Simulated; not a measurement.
# Cd4Te4Zn2, r2SCAN: a self-consistent calculation at fixed positions

Program: an electronic-structure code (development build), plane waves with its own PAW datasets. The cell is a known structure type with other elements put in, at an estimated volume, with no exact symmetry. It was generated, and needn't be a real material.

## Input

Lengths are in Å, energies in eV and positions fractional. Keys for the starting density, mixing and convergence are left out.

```yaml
crystal:
  lattice:
    - [-0.29562131, 0.03034239, 6.5330688]
    - [7.22435014, 0.13376219, -0.32974213]
    - [3.88763335, 6.71947137, -3.39910796]
  atoms:
    - { symbol: Cd, position: [0.190216, 0.165032, 0.32028] }
    - { symbol: Cd, position: [0.889771, 0.833867, 0.726101] }
    - { symbol: Cd, position: [0.348315, 0.467811, 0.723103] }
    - { symbol: Cd, position: [0.700924, 0.527078, 0.281129] }
    - { symbol: Te, position: [0.911012, 0.27996, 0.790019] }
    - { symbol: Te, position: [0.105095, 0.692847, 0.208102] }
    - { symbol: Te, position: [0.611032, 0.086873, 0.209004] }
    - { symbol: Te, position: [0.453304, 0.888583, 0.831986] }
    - { symbol: Zn, position: [0.256552, 0.004779, 0.990176] }
    - { symbol: Zn, position: [0.798394, 0.03369, 0.987619] }
kpoints:
  mp_grid: { grid: [3, 3, 3], shift: [0.0, 0.5, 0.5] }
magnetization:
  spin_polarized: false
scf:
  occupations: { method: gaussian, width: 0.2792 }
  lower_state_search: "off"
hamiltonian:
  pseudopotentials: { kind: paw }
  xc: r2scan
basis:
  ecutwfc: 500
```

## Result

- Free energy: -67701.5277 eV per cell, -6770.1528 eV per atom (its zero depends on the PAW datasets)
- Energy extrapolated to zero smearing: -67701.4576 eV per cell
- Valence electrons: 168
- k-points at the start of the run: 14
- Spin: not polarised

Electrons near each atom are the smooth valence density's integral over a sphere (radii in Å: Cd 1.40, Te 1.40, Zn 1.40). The spheres may overlap, only waves up to 11 Å⁻¹ are summed, and the values aren't ionic charges.

| Atom | Electrons |
|---|---|
| Cd 1 | 18.53 |
| Cd 2 | 18.53 |
| Cd 3 | 18.54 |
| Cd 4 | 18.52 |
| Te 5 | 14.46 |
| Te 6 | 14.17 |
| Te 7 | 14.10 |
| Te 8 | 14.16 |
| Zn 9 | 11.50 |
| Zn 10 | 11.87 |

Long-wave Fourier components of the smooth valence density, as its integral over the cell times exp(-iG·r), in electrons:

| h k l | d, Å | Re | Im |
|---|---|---|---|
| 0 0 1 | 6.664 | 22.6 | 1.83 |
| 0 1 1 | 6.437 | 17.4 | 6.40 |
| 0 1 0 | 6.234 | 19.3 | -2.01 |
| 1 0 0 | 5.879 | 6.07 | 0.45 |
| 1 0 -1 | 5.824 | -4.05 | 1.40 |
| 1 -1 -1 | 5.064 | 14.8 | -2.87 |
| 1 1 0 | 4.624 | -2.28 | 2.39 |
| 1 -1 -2 | 4.066 | -8.37 | -1.06 |
| 1 -1 0 | 3.998 | 9.91 | -2.36 |
| 1 1 1 | 3.860 | -10.9 | 9.88 |
| 0 1 2 | 3.847 | 40.8 | 5.20 |
| 1 1 -1 | 3.741 | 20.5 | -8.68 |
| 0 1 -1 | 3.717 | 34.6 | 1.59 |
| 1 0 1 | 3.691 | -0.79 | 5.57 |

This state isn't known to be the ground state.
